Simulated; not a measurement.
# WO2, r2SCAN with spin-orbit coupling: a self-consistent calculation at fixed positions

Program: an electronic-structure code (development build), plane waves with its own PAW datasets. The cell is a crystal's, with a point defect. It was generated, and needn't be a real material.

## Input

Lengths are in Å, energies in eV and positions fractional. Keys for the starting density, mixing and convergence are left out.

```yaml
crystal:
  lattice:
    - [-0.064751, 2.494932, 2.423998]
    - [2.438073, -0.0554, 2.414647]
    - [2.393931, 2.44144, -0.011259]
  atoms:
    - { symbol: W, position: [0.009492, 0.006933, 0.976369], spin: 1, spin_axis: [0.70012, 0.71402, -0.00329] }
    - { symbol: O, position: [0.25968, 0.245278, 0.214687] }
    - { symbol: O, position: [0.73032, 0.784065, 0.769529] }
kpoints:
  mp_grid: { grid: [6, 6, 6], shift: [0.5, 0.0, 0.5] }
magnetization:
  noncollinear: true
  spin_orbit: true
scf:
  occupations: { method: fermi_dirac }
hamiltonian:
  pseudopotentials: { kind: paw_fr }
  xc: r2scan
basis:
  ecutwfc: 500
```

## Result

- Free energy: -11509.9313 eV per cell, -3836.6438 eV per atom (its zero depends on the PAW datasets)
- Energy extrapolated to zero smearing: -11509.9307 eV per cell
- Valence electrons: 26
- k-points at the start of the run: 216
- Spin: spinor wavefunctions
- Total spin moment of the cell: about (1.4, 1.4, 0.0) μB

Electrons near each atom are the smooth valence density's integral over a sphere (radii in Å: W 1.40, O 0.95). The spheres may overlap, only waves up to 11 Å⁻¹ are summed, and the values aren't ionic charges. The spin moments are the program's own, under a smooth weight round each atom that overlaps its neighbours', so an atom can show some of a neighbour's spin and they needn't add up to the total.

| Atom | Electrons | Spin moment (x, y, z), μB |
|---|---|---|
| W 1 | 12.71 | 0.92, 0.94, -0.01 |
| O 2 | 5.87 | 0.24, 0.24, 0.00 |
| O 3 | 5.88 | 0.25, 0.25, 0.00 |

Long-wave Fourier components of the smooth valence density, as the integral over the cell of the density times exp(-iG·r), in electrons:

| h k l | d, Å | Re | Im |
|---|---|---|---|
| 1 0 0 | 2.884 | 6.15 | -0.44 |
| 0 1 0 | 2.869 | 7.96 | -0.40 |
| 0 0 1 | 2.803 | 8.11 | 1.06 |
| 1 1 1 | 2.785 | 4.95 | 0.32 |
| 1 0 1 | 2.494 | -2.04 | -0.12 |
| 0 1 1 | 2.446 | -1.77 | 0.92 |
| 1 1 0 | 2.425 | -2.09 | -0.11 |
| 1 -1 0 | 1.786 | 8.13 | 0.57 |
| 0 1 -1 | 1.740 | 7.72 | -1.25 |
| 2 1 1 | 1.738 | 7.75 | 0.06 |
| 1 0 -1 | 1.730 | 7.51 | -0.67 |
| 1 2 1 | 1.715 | 7.31 | -0.47 |
| 1 1 2 | 1.709 | 7.12 | 0.69 |
| 2 0 1 | 1.517 | 1.96 | 0.06 |

This state isn't known to be the ground state.
